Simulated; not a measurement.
# Si4Re4La2, a composed functional: a self-consistent calculation at fixed positions

Program: an electronic-structure code (development build), plane waves with its own PAW datasets. The cell is strained, with displaced atoms. It was generated, and needn't be a real material.

## Input

Lengths are in Å, energies in eV and positions fractional. Keys for the starting density, mixing and convergence are left out.

```yaml
crystal:
  lattice:
    - [0.002856, 4.133539, 0.005962]
    - [4.218753, 0.002919, -0.000806]
    - [2.112807, 2.053099, -10.501625]
  atoms:
    - { symbol: Si, position: [0.580958, 0.357763, 0.301351] }
    - { symbol: Si, position: [0.379741, 0.648123, 0.711627] }
    - { symbol: Re, position: [0.97501, 0.702945, 0.58222] }
    - { symbol: Re, position: [0.058031, 0.312743, 0.42022] }
    - { symbol: Re, position: [0.483873, 0.200016, 0.560071] }
    - { symbol: Re, position: [0.559489, 0.717448, 0.411586] }
    - { symbol: La, position: [0.160778, 0.902772, 0.158118] }
    - { symbol: La, position: [0.835441, 0.075665, 0.822] }
    - { symbol: Si, position: [0.699955, 0.451615, 0.052405] }
    - { symbol: Si, position: [0.266749, 0.540291, 0.925059] }
kpoints:
  mp_grid: { grid: [5, 4, 2], shift: [0.0, 0.0, 0.5] }
magnetization:
  spin_polarized: false
scf:
  occupations: { method: fermi_dirac, width: 0.0101 }
  lower_state_search: "off"
hamiltonian:
  pseudopotentials: { kind: paw }
  xc: { exchange: slater, correlation: lda }
basis:
  ecutwfc: 420
```

## Result

- Free energy: -57020.2907 eV per cell, -5702.0291 eV per atom (its zero depends on the PAW datasets)
- Energy extrapolated to zero smearing: -57020.2901 eV per cell
- Valence electrons: 98
- k-points at the start of the run: 20
- Spin: not polarised

Electrons near each atom are the smooth valence density's integral over a sphere (radii in Å: Si 1.40, Re 1.40, La 1.40). The spheres may overlap, only waves up to 11 Å⁻¹ are summed, and the values aren't ionic charges.

| Atom | Electrons |
|---|---|
| Si 1 | 4.41 |
| Si 2 | 3.93 |
| Re 3 | 13.86 |
| Re 4 | 14.13 |
| Re 5 | 14.02 |
| Re 6 | 14.22 |
| La 7 | 8.26 |
| La 8 | 8.31 |
| Si 9 | 3.41 |
| Si 10 | 3.59 |

Long-wave Fourier components of the smooth valence density, as its integral over the cell times exp(-iG·r), in electrons:

| h k l | d, Å | Re | Im |
|---|---|---|---|
| 0 0 1 | 10.504 | -35.7 | -0.90 |
| 0 0 2 | 5.252 | 18.4 | 2.32 |
| 0 1 1 | 4.136 | 8.94 | 4.33 |
| 0 1 0 | 4.136 | -2.04 | 1.40 |
| 1 0 0 | 4.058 | 2.26 | 0.27 |
| 1 0 1 | 4.053 | -1.78 | 1.36 |
| 0 1 2 | 3.614 | -1.14 | -8.10 |
| 0 1 -1 | 3.613 | 5.46 | -2.15 |
| 1 0 -1 | 3.564 | 7.89 | -2.78 |
| 1 0 2 | 3.555 | -8.15 | -3.27 |
| 0 0 3 | 3.501 | -10.4 | -2.82 |
| 0 1 3 | 2.978 | -9.07 | 7.18 |
| 0 1 -2 | 2.977 | -10.1 | 2.27 |
| 1 1 1 | 2.955 | -0.81 | -0.71 |

This state isn't known to be the ground state.
